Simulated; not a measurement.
# F16V4, a composed functional: a self-consistent calculation at fixed positions

Program: an electronic-structure code (development build), plane waves with its own PAW datasets. The cell is disordered. It was generated, and needn't be a real material.

## Input

Lengths are in Å, energies in eV and positions fractional. Keys for the starting density, mixing and convergence are left out.

```yaml
crystal:
  lattice:
    - [6.242497, -1.102825, 1.139621]
    - [0.374692, 6.740584, 0.611936]
    - [-1.098256, 0.642539, 6.156059]
  atoms:
    - { symbol: F, position: [0.456056, 0.630546, 0.319494] }
    - { symbol: F, position: [0.261491, 0.732936, 0.499225] }
    - { symbol: F, position: [0.549628, 0.717897, 0.585877] }
    - { symbol: F, position: [0.675247, 0.929503, 0.740694] }
    - { symbol: F, position: [0.786875, 0.219884, 0.11074] }
    - { symbol: F, position: [0.049077, 0.891412, 0.577146] }
    - { symbol: F, position: [0.959243, 0.595341, 0.980617] }
    - { symbol: F, position: [0.952452, 0.983019, 0.112535] }
    - { symbol: V, position: [0.31606, 0.810686, 0.913229] }
    - { symbol: V, position: [0.201678, 0.325463, 0.168228] }
    - { symbol: V, position: [0.874439, 0.602343, 0.380318] }
    - { symbol: V, position: [0.527181, 0.287966, 0.717769] }
    - { symbol: F, position: [0.572536, 0.52507, 0.015581] }
    - { symbol: F, position: [0.657853, 0.893232, 0.171846] }
    - { symbol: F, position: [0.887827, 0.064677, 0.377582] }
    - { symbol: F, position: [0.928207, 0.876646, 0.854431] }
    - { symbol: F, position: [0.30914, 0.042115, 0.499371] }
    - { symbol: F, position: [0.598483, 0.001539, 0.452454] }
    - { symbol: F, position: [0.410205, 0.012801, 0.222376] }
    - { symbol: F, position: [0.761781, 0.616573, 0.773432] }
kpoints:
  mp_grid: { grid: [3, 3, 3], shift: [0.0, 0.0, 0.0] }
magnetization:
  spin_polarized: false
scf:
  occupations: { method: tetrahedron }
  lower_state_search: "off"
hamiltonian:
  pseudopotentials: { kind: paw }
  xc: { exchange: r2scan, correlation: pbesol }
basis:
  ecutwfc: 500
```

## Result

- Free energy: -24606.8087 eV per cell, -1230.3404 eV per atom (its zero depends on the PAW datasets)
- Valence electrons: 164
- k-points at the start of the run: 14
- Spin: not polarised

Electrons near each atom are the smooth valence density's integral over a sphere (radii in Å: F 0.96, V 1.40). The spheres may overlap, only waves up to 11 Å⁻¹ are summed, and the values aren't ionic charges.

| Atom | Electrons |
|---|---|
| F 1 | 6.59 |
| F 2 | 6.57 |
| F 3 | 6.56 |
| F 4 | 6.55 |
| F 5 | 6.56 |
| F 6 | 6.53 |
| F 7 | 6.61 |
| F 8 | 6.53 |
| V 9 | 11.09 |
| V 10 | 11.14 |
| V 11 | 11.11 |
| V 12 | 11.15 |
| F 13 | 6.61 |
| F 14 | 6.55 |
| F 15 | 6.51 |
| F 16 | 6.53 |
| F 17 | 6.60 |
| F 18 | 6.50 |
| F 19 | 6.58 |
| F 20 | 6.56 |

Long-wave Fourier components of the smooth valence density, as the integral over the cell of the density times exp(-iG·r), in electrons:

| h k l | d, Å | Re | Im |
|---|---|---|---|
| 0 1 0 | 6.634 | 18.6 | 28.6 |
| 1 0 0 | 6.408 | -11.6 | 13.1 |
| 0 0 1 | 6.183 | -1.62 | -9.35 |
| 0 1 1 | 4.993 | -23.3 | -9.22 |
| 1 -1 0 | 4.858 | 4.06 | -3.98 |
| 1 0 1 | 4.460 | 2.87 | -5.79 |
| 1 0 -1 | 4.439 | 14.1 | 12.1 |
| 1 1 0 | 4.395 | -2.15 | 0.79 |
| 0 1 -1 | 4.165 | 2.26 | -5.19 |
| 1 -1 -1 | 4.083 | -18.5 | 2.49 |
| 1 1 1 | 3.809 | -3.41 | 12.6 |
| 1 -1 1 | 3.602 | 25.9 | 5.90 |
| 1 1 -1 | 3.391 | 10.5 | -7.77 |
| 0 2 0 | 3.317 | 6.90 | -1.27 |

This state isn't known to be the ground state.
